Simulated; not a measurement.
# Ni2S2, PBE: a self-consistent calculation at fixed positions

Program: an electronic-structure code (development build), plane waves with its own PAW datasets. The cell is a known structure type with other elements put in, at an estimated volume. It was generated, and needn't be a real material.

## Input

Lengths are in Å, energies in eV and positions fractional. Keys for the starting density, mixing and convergence are left out.

```yaml
crystal:
  lattice:
    - [1.82891, 3.167764, 0.0]
    - [-1.82891, 3.167764, 0.0]
    - [0.0, 0.0, 5.970454]
  atoms:
    - { symbol: Ni, position: [0.33333, 0.33334, 0.0], spin: 1.23, spin_axis: [0.1851, 0.65865, -0.72932] }
    - { symbol: Ni, position: [0.66666, 0.66667, 0.5], spin: 1.23, spin_axis: [0.15875, 0.71236, 0.68362] }
    - { symbol: S, position: [0.33333, 0.33334, 0.385] }
    - { symbol: S, position: [0.66666, 0.66667, 0.885] }
kpoints:
  mp_grid: { grid: [6, 6, 3], shift: [0.0, 0.0, 0.0] }
magnetization:
  noncollinear: true
  spin_orbit: false
scf:
  occupations: { method: fermi_dirac, width: 0.0643 }
hamiltonian:
  pseudopotentials: { kind: paw }
  xc: pbe
basis:
  ecutwfc: 420
```

## Result

The moments were held by a constraint that the input above leaves out: spin_locking {"lock_directions": true}.

- Free energy: -13484.7871 eV per cell, -3371.1968 eV per atom (its zero depends on the PAW datasets)
- Energy extrapolated to zero smearing: -13484.7591 eV per cell
- Valence electrons: 48
- k-points at the start of the run: 14
- Spin: spinor wavefunctions, with every site's spin moment under 0.01 μB

Electrons near each atom are the smooth valence density's integral over a sphere (radii in Å: Ni 1.38, S 1.32). The spheres may overlap, only waves up to 11 Å⁻¹ are summed, and the values aren't ionic charges.

| Atom | Electrons |
|---|---|
| Ni 1 | 17.81 |
| Ni 2 | 17.81 |
| S 3 | 5.49 |
| S 4 | 5.49 |

Long-wave Fourier components of the smooth valence density, as the integral over the cell of the density times exp(-iG·r), in electrons:

| h k l | d, Å | Re | Im |
|---|---|---|---|
| 1 1 0 | 3.168 | -16.7 | 0.00 |
| 0 1 0 | 3.168 | -16.7 | 0.00 |
| 1 0 0 | 3.168 | -16.7 | 0.00 |
| 0 0 2 | 2.985 | 27.7 | 5.08 |
| 0 1 1 | 2.798 | -2.59 | -19.7 |
| 0 1 -1 | 2.798 | 2.59 | -19.7 |
| 1 0 1 | 2.798 | -2.59 | -19.7 |
| 1 0 -1 | 2.798 | 2.59 | -19.7 |
| 1 1 1 | 2.798 | 2.59 | 19.7 |
| 1 1 -1 | 2.798 | -2.59 | 19.7 |
| 0 1 2 | 2.172 | -11.3 | -1.12 |
| 0 1 -2 | 2.172 | -11.3 | 1.12 |
| 1 0 2 | 2.172 | -11.3 | -1.12 |
| 1 0 -2 | 2.172 | -11.3 | 1.12 |
